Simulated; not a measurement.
# FY, revPBE: a self-consistent calculation at fixed positions

Program: an electronic-structure code (development build), plane waves with its own PAW datasets. The cell is a crystal's, with a point defect. It was generated, and needn't be a real material.

## Input

Lengths are in Å, energies in eV and positions fractional. Keys for the starting density, mixing and convergence are left out.

```yaml
crystal:
  lattice:
    - [3.362809, 0.048875, -0.00275]
    - [0.048875, 3.481328, -0.042064]
    - [-0.00275, -0.042064, 3.456615]
  atoms:
    - { symbol: F, position: [0.997009, 0.951681, 0.999564] }
    - { symbol: "Y", position: [0.469614, 0.544267, 0.530487] }
kpoints:
  mp_grid: { grid: [5, 5, 5], shift: [0.0, 0.0, 0.5] }
magnetization:
  spin_polarized: false
scf:
  occupations: { method: fermi_dirac }
  lower_state_search: "off"
hamiltonian:
  pseudopotentials: { kind: paw }
  xc: revpbe
basis:
  ecutwfc: 420
```

## Result

- Free energy: -4663.4836 eV per cell, -2331.7418 eV per atom (its zero depends on the PAW datasets)
- Energy extrapolated to zero smearing: -4663.4397 eV per cell
- Valence electrons: 18
- k-points at the start of the run: 63
- Spin: not polarised

Electrons near each atom are the smooth valence density's integral over a sphere (radii in Å: F 0.96, Y 1.40). The spheres may overlap, only waves up to 11 Å⁻¹ are summed, and the values aren't ionic charges.

| Atom | Electrons |
|---|---|
| F 1 | 6.62 |
| Y 2 | 8.88 |

Long-wave Fourier components of the smooth valence density, as its integral over the cell times exp(-iG·r), in electrons:

| h k l | d, Å | Re | Im |
|---|---|---|---|
| 0 1 0 | 3.479 | -0.32 | 3.43 |
| 0 0 1 | 3.456 | -0.15 | 1.18 |
| 1 0 0 | 3.362 | -0.06 | -1.02 |
| 0 1 -1 | 2.482 | 8.73 | 1.08 |
| 1 1 0 | 2.453 | 8.62 | 1.16 |
| 0 1 1 | 2.423 | 8.07 | -0.36 |
| 1 0 -1 | 2.411 | 8.37 | 1.54 |
| 1 0 1 | 2.408 | 8.65 | 0.10 |
| 1 -1 0 | 2.384 | 8.00 | 0.45 |
| 1 1 -1 | 2.017 | 0.98 | 0.96 |
| 1 1 1 | 1.984 | 1.08 | 2.00 |
| 1 -1 1 | 1.977 | 1.14 | -1.83 |
| 1 -1 -1 | 1.948 | 1.59 | -2.70 |
| 0 2 0 | 1.740 | 4.58 | 0.75 |

This state isn't known to be the ground state.
